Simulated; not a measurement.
# O6Bi2Ag2, PBE: a self-consistent calculation at fixed positions

Program: an electronic-structure code (development build), plane waves with its own PAW datasets. The cell is a slab in vacuum. It was generated, and needn't be a real material.

## Input

Lengths are in Å, energies in eV and positions fractional. Keys for the starting density, mixing and convergence are left out.

```yaml
crystal:
  lattice:
    - [5.782682, 0.0, 0.0]
    - [2.701014, 5.007816, 0.0]
    - [0.0, 0.0, 16.397375]
  atoms:
    - { symbol: O, position: [0.057829, 0.756524, 0.015953] }
    - { symbol: O, position: [0.494011, 0.09926, 0.01915] }
    - { symbol: O, position: [0.698093, 0.507789, 0.025081] }
    - { symbol: O, position: [0.138053, 0.501591, 0.179319] }
    - { symbol: O, position: [0.709428, 0.149342, 0.175668] }
    - { symbol: O, position: [0.519506, 0.664089, 0.189554] }
    - { symbol: Bi, position: [0.800936, 0.73486, 0.105862] }
    - { symbol: Bi, position: [0.411124, 0.450923, 0.099962] }
    - { symbol: Ag, position: [0.054046, 0.138746, 0.230746] }
    - { symbol: Ag, position: [0.410497, 0.51501, 0.321995] }
kpoints:
  mp_grid: { grid: [4, 4, 1], shift: [0.0, 0.0, 0.0] }
magnetization:
  spin_polarized: false
scf:
  occupations: { method: fermi_dirac }
  lower_state_search: "off"
hamiltonian:
  pseudopotentials: { kind: paw }
  xc: pbe
basis:
  ecutwfc: 420
```

## Result

- Free energy: -43364.2277 eV per cell, -4336.4228 eV per atom (its zero depends on the PAW datasets)
- Energy extrapolated to zero smearing: -43364.1500 eV per cell
- Valence electrons: 104
- k-points at the start of the run: 10
- Spin: not polarised

Electrons near each atom are the smooth valence density's integral over a sphere (radii in Å: O 0.95, Bi 1.40, Ag 1.40). The spheres may overlap, only waves up to 11 Å⁻¹ are summed, and the values aren't ionic charges.

| Atom | Electrons |
|---|---|
| O 1 | 5.42 |
| O 2 | 5.36 |
| O 3 | 5.49 |
| O 4 | 5.69 |
| O 5 | 5.54 |
| O 6 | 5.52 |
| Bi 7 | 12.82 |
| Bi 8 | 13.02 |
| Ag 9 | 17.83 |
| Ag 10 | 17.70 |

Long-wave Fourier components of the smooth valence density, as its integral over the cell times exp(-iG·r), in electrons:

| h k l | d, Å | Re | Im |
|---|---|---|---|
| 0 0 1 | 16.397 | 42.7 | -71.2 |
| 0 0 2 | 8.199 | -15.5 | -33.4 |
| 0 0 3 | 5.466 | 1.28 | -4.11 |
| 1 0 0 | 5.090 | -9.85 | -4.32 |
| 0 1 0 | 5.008 | -23.2 | -0.16 |
| 1 1 0 | 4.925 | 17.6 | 9.36 |
| 1 0 1 | 4.861 | -7.94 | 14.5 |
| 1 0 -1 | 4.861 | 7.35 | 6.30 |
| 0 1 1 | 4.789 | -9.03 | 21.8 |
| 0 1 -1 | 4.789 | 1.44 | -9.71 |
| 1 1 1 | 4.717 | -7.07 | -9.39 |
| 1 1 -1 | 4.717 | -9.17 | 26.0 |
| 1 0 2 | 4.324 | 4.78 | 6.76 |
| 1 0 -2 | 4.324 | -19.4 | 17.9 |

This state isn't known to be the ground state.
